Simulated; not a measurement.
# H2Al2Si2, a composed functional: a self-consistent calculation at fixed positions

Program: an electronic-structure code (development build), plane waves with its own PAW datasets. The cell is a known structure type with other elements put in, at an estimated volume. It was generated, and needn't be a real material.

## Input

Lengths are in Å, energies in eV and positions fractional. Keys for the starting density, mixing and convergence are left out.

```yaml
crystal:
  lattice:
    - [3.171332, 0.0, 0.0]
    - [1.585666, -6.887216, 0.0]
    - [0.0, 0.0, -3.072673]
  atoms:
    - { symbol: H, position: [0.91002, 0.17996, 0.75] }
    - { symbol: H, position: [0.08998, 0.82004, 0.25] }
    - { symbol: Al, position: [0.30058, 0.39884, 0.25] }
    - { symbol: Al, position: [0.69942, 0.60116, 0.75] }
    - { symbol: Si, position: [0.4645, 0.071, 0.25] }
    - { symbol: Si, position: [0.5355, 0.929, 0.75] }
kpoints:
  mp_grid: { grid: [4, 2, 4], shift: [0, 0, 0] }
magnetization:
  spin_polarized: false
scf:
  occupations: { method: fermi_dirac }
hamiltonian:
  pseudopotentials: { kind: paw }
  xc: { preset: r2scan0, exx: 0.263 }
basis:
  ecutwfc: 500
```

## Result

The hybrid ran on the mesh above. Its free energy and density were then corrected to a 6×3×6 mesh, by adding the change that an r2SCAN run showed between the two meshes.

- Free energy: -2380.0799 eV per cell, -396.6800 eV per atom (its zero depends on the PAW datasets)
- Valence electrons: 16
- k-points at the start of the run: 18
- Spin: not polarised

Electrons near each atom are the smooth valence density's integral over a sphere (radii in Å: H 0.66, Al 1.40, Si 1.40). The spheres may overlap, only waves up to 11 Å⁻¹ are summed, and the values aren't ionic charges.

| Atom | Electrons |
|---|---|
| H 1 | 0.52 |
| H 2 | 0.52 |
| Al 3 | 2.34 |
| Al 4 | 2.34 |
| Si 5 | 4.62 |
| Si 6 | 4.62 |

Long-wave Fourier components of the smooth valence density, as its integral over the cell times exp(-iG·r), in electrons:

| h k l | d, Å | Re | Im |
|---|---|---|---|
| 0 1 0 | 6.887 | 2.98 | 0.00 |
| 0 2 0 | 3.444 | 1.63 | 0.00 |
| 1 0 0 | 3.091 | -1.83 | 0.00 |
| 1 1 0 | 3.091 | -1.83 | 0.00 |
| 0 1 1 | 2.806 | -0.10 | 0.00 |
| 0 1 -1 | 2.806 | 0.10 | 0.00 |
| 1 2 0 | 2.609 | -1.10 | 0.00 |
| 1 -1 0 | 2.609 | -1.10 | 0.00 |
| 0 3 0 | 2.296 | -0.65 | 0.00 |
| 0 2 1 | 2.293 | 0.31 | 0.00 |
| 0 2 -1 | 2.293 | -0.31 | 0.00 |
| 1 0 1 | 2.179 | -0.49 | 0.00 |
| 1 0 -1 | 2.179 | 0.49 | 0.00 |
| 1 1 1 | 2.179 | 0.49 | 0.00 |

This state isn't known to be the ground state.
